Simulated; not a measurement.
# W3Al6, PBE: a self-consistent calculation at fixed positions

Program: an electronic-structure code (development build), plane waves with its own PAW datasets. The cell is strained, with displaced atoms. It was generated, and needn't be a real material.

## Input

Lengths are in Å, energies in eV and positions fractional. Keys for the starting density, mixing and convergence are left out.

```yaml
crystal:
  lattice:
    - [4.729755, -0.003873, 0.003323]
    - [-2.368232, 4.101472, -0.005917]
    - [0.004629, -0.006844, 6.59197]
  atoms:
    - { symbol: W, position: [0.523921, 0.503557, 0.154144] }
    - { symbol: W, position: [0.93594, 0.463383, 0.829964] }
    - { symbol: W, position: [0.479999, 0.998391, 0.521459] }
    - { symbol: Al, position: [0.854676, 0.200185, 0.157453] }
    - { symbol: Al, position: [0.685056, 0.845628, 0.846126] }
    - { symbol: Al, position: [0.904469, 0.804191, 0.523699] }
    - { symbol: Al, position: [0.206811, 0.827184, 0.170583] }
    - { symbol: Al, position: [0.313234, 0.122516, 0.805917] }
    - { symbol: Al, position: [0.192881, 0.363579, 0.46854] }
kpoints:
  mp_grid: { grid: [5, 5, 3], shift: [0.5, 0.0, 0.0] }
magnetization:
  spin_polarized: false
scf:
  occupations: { method: fermi_dirac }
  lower_state_search: "off"
hamiltonian:
  pseudopotentials: { kind: paw }
  xc: pbe
basis:
  ecutwfc: 420
```

## Result

- Free energy: -34376.1710 eV per cell, -3819.5746 eV per atom (its zero depends on the PAW datasets)
- Energy extrapolated to zero smearing: -34376.0835 eV per cell
- Valence electrons: 60
- k-points at the start of the run: 38
- Spin: not polarised

Electrons near each atom are the smooth valence density's integral over a sphere (radii in Å: W 1.40, Al 1.40). The spheres may overlap, only waves up to 11 Å⁻¹ are summed, and the values aren't ionic charges.

| Atom | Electrons |
|---|---|
| W 1 | 12.64 |
| W 2 | 12.68 |
| W 3 | 12.86 |
| Al 4 | 2.78 |
| Al 5 | 2.89 |
| Al 6 | 2.87 |
| Al 7 | 2.61 |
| Al 8 | 3.00 |
| Al 9 | 2.74 |

Long-wave Fourier components of the smooth valence density, as its integral over the cell times exp(-iG·r), in electrons:

| h k l | d, Å | Re | Im |
|---|---|---|---|
| 0 0 1 | 6.592 | 0.61 | 2.28 |
| 1 -1 0 | 4.100 | -8.52 | -3.65 |
| 0 1 0 | 4.099 | -7.21 | -1.60 |
| 1 0 0 | 4.094 | -8.78 | 3.36 |
| 1 -1 1 | 3.485 | 8.96 | -14.1 |
| 0 1 -1 | 3.485 | -17.9 | -2.59 |
| 1 0 1 | 3.478 | 4.37 | 15.5 |
| 0 1 1 | 3.478 | -14.8 | 0.56 |
| 1 -1 -1 | 3.478 | 6.77 | 13.6 |
| 1 0 -1 | 3.478 | 8.60 | -7.45 |
| 0 0 2 | 3.296 | 0.50 | -3.06 |
| 1 -1 2 | 2.572 | -4.58 | -8.16 |
| 0 1 -2 | 2.571 | 9.44 | 1.81 |
| 1 0 2 | 2.568 | -7.59 | 9.26 |

This state isn't known to be the ground state.
